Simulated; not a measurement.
# CrCl6Mg, PBE with spin-orbit coupling: a self-consistent calculation at fixed positions

Program: an electronic-structure code (development build), plane waves with its own PAW datasets. The cell is a known structure type with other elements put in, at an estimated volume. It was generated, and needn't be a real material.

## Input

Lengths are in Å, energies in eV and positions fractional. Keys for the starting density, mixing and convergence are left out.

```yaml
crystal:
  lattice:
    - [6.408341, 0.0, 0.0]
    - [-3.204171, 5.549792, 0.0]
    - [0.0, -3.699857, 5.514622]
  atoms:
    - { symbol: Cr, position: [0.0, 0.0, 0.0], spin: 3, spin_axis: [0.0, -0.55714, 0.83042] }
    - { symbol: Cl, position: [0.245, 0.9, 0.76] }
    - { symbol: Cl, position: [0.86, 0.105, 0.76] }
    - { symbol: Cl, position: [0.655, 0.515, 0.76] }
    - { symbol: Cl, position: [0.755, 0.1, 0.24] }
    - { symbol: Cl, position: [0.14, 0.895, 0.24] }
    - { symbol: Cl, position: [0.345, 0.485, 0.24] }
    - { symbol: Mg, position: [0.5, 0.0, 0.5] }
kpoints:
  mp_grid: { grid: [4, 4, 3], shift: [0.0, 0.5, 0.0] }
magnetization:
  noncollinear: true
  spin_orbit: true
scf:
  occupations: { method: cold, width: 0.2386 }
hamiltonian:
  pseudopotentials: { kind: paw_fr }
  xc: pbe
basis:
  ecutwfc: 420
```

## Result

- Free energy: -11787.6549 eV per cell, -1473.4569 eV per atom (its zero depends on the PAW datasets)
- Energy extrapolated to zero smearing: -11787.6713 eV per cell
- Valence electrons: 66
- k-points at the start of the run: 24
- Spin: spinor wavefunctions
- Total spin moment of the cell: about (0.0, -1.0, 1.5) μB

Electrons near each atom are the smooth valence density's integral over a sphere (radii in Å: Cr 1.40, Cl 1.28, Mg 1.40). The spheres may overlap, only waves up to 11 Å⁻¹ are summed, and the values aren't ionic charges. The spin moments are the program's own, under a smooth weight round each atom that overlaps its neighbours', so an atom can show some of a neighbour's spin and they needn't add up to the total.

| Atom | Electrons | Spin moment (x, y, z), μB |
|---|---|---|
| Cr 1 | 13.34 | 0.00, -1.13, 1.68 |
| Cl 2 | 6.21 | 0.00, 0.02, -0.03 |
| Cl 3 | 6.21 | 0.00, 0.02, -0.03 |
| Cl 4 | 6.21 | 0.00, 0.02, -0.03 |
| Cl 5 | 6.21 | 0.00, 0.02, -0.03 |
| Cl 6 | 6.21 | 0.00, 0.02, -0.03 |
| Cl 7 | 6.21 | 0.00, 0.02, -0.03 |
| Mg 8 | 9.05 | 0.00, 0.00, 0.00 |

Long-wave Fourier components of the smooth valence density, as its integral over the cell times exp(-iG·r), in electrons:

| h k l | d, Å | Re | Im |
|---|---|---|---|
| 0 0 1 | 5.515 | 5.57 | 0.00 |
| 0 1 -1 | 5.262 | 4.54 | 0.00 |
| 1 -1 0 | 5.262 | 4.54 | 0.00 |
| 1 0 0 | 5.262 | 4.54 | 0.00 |
| 0 1 0 | 4.609 | 25.6 | 0.00 |
| 1 -1 1 | 4.609 | 25.6 | 0.00 |
| 1 0 -1 | 4.609 | 25.6 | 0.00 |
| 1 -1 -1 | 3.316 | 12.3 | 0.00 |
| 1 0 1 | 3.316 | 12.3 | 0.00 |
| 0 1 -2 | 3.316 | 12.3 | 0.00 |
| 1 -2 1 | 3.204 | 6.78 | 0.00 |
| 1 1 -1 | 3.204 | 6.79 | 0.00 |
| 2 -1 0 | 3.204 | 6.79 | 0.00 |
| 0 1 1 | 2.842 | 1.80 | 0.00 |

This state isn't known to be the ground state.
